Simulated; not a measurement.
# YbHg2, PBE: a self-consistent calculation at fixed positions

Program: an electronic-structure code (development build), plane waves with its own PAW datasets. The cell is a known structure type with other elements put in, at an estimated volume. It was generated, and needn't be a real material.

## Input

Lengths are in Å, energies in eV and positions fractional. Keys for the starting density, mixing and convergence are left out.

```yaml
crystal:
  lattice:
    - [4.832786, 0.0, 0.0]
    - [-2.416393, 4.185317, 0.0]
    - [0.0, 0.0, 3.461769]
  atoms:
    - { symbol: Yb, position: [0.0, 0.0, 0.0] }
    - { symbol: Hg, position: [0.3333, 0.6667, 0.5] }
    - { symbol: Hg, position: [0.6666, 0.3333, 0.5] }
kpoints:
  mp_grid: { grid: [4, 4, 5], shift: [0.0, 0.0, 0.0] }
magnetization:
  spin_polarized: false
scf:
  occupations: { method: cold, width: 0.2768 }
  lower_state_search: "off"
hamiltonian:
  pseudopotentials: { kind: paw }
  xc: pbe
basis:
  ecutwfc: 420
```

## Result

- Free energy: -41422.7784 eV per cell, -13807.5928 eV per atom (its zero depends on the PAW datasets)
- Energy extrapolated to zero smearing: -41422.8952 eV per cell
- Valence electrons: 64
- k-points at the start of the run: 21
- Spin: not polarised

Electrons near each atom are the smooth valence density's integral over a sphere (radii in Å: Yb 1.40, Hg 1.40). The spheres may overlap, only waves up to 11 Å⁻¹ are summed, and the values aren't ionic charges.

| Atom | Electrons |
|---|---|
| Yb 1 | 22.02 |
| Hg 2 | 18.71 |
| Hg 3 | 18.71 |

Long-wave Fourier components of the smooth valence density, as its integral over the cell times exp(-iG·r), in electrons:

| h k l | d, Å | Re | Im |
|---|---|---|---|
| 0 1 0 | 4.185 | 3.75 | 0.00 |
| 1 0 0 | 4.185 | 3.74 | 0.00 |
| 1 -1 0 | 4.185 | 3.74 | 0.00 |
| 0 0 1 | 3.462 | -10.1 | 0.00 |
| 0 1 1 | 2.667 | 26.5 | 0.00 |
| 0 1 -1 | 2.667 | 26.5 | 0.00 |
| 1 0 1 | 2.667 | 26.5 | 0.00 |
| 1 0 -1 | 2.667 | 26.5 | 0.00 |
| 1 -1 1 | 2.667 | 26.5 | 0.00 |
| 1 -1 -1 | 2.667 | 26.5 | 0.00 |
| 1 1 0 | 2.416 | 34.2 | 0.01 |
| 1 -2 0 | 2.416 | 34.2 | 0.01 |
| 2 -1 0 | 2.416 | 34.2 | 0.01 |
| 0 2 0 | 2.093 | 4.25 | 0.00 |

This state isn't known to be the ground state.
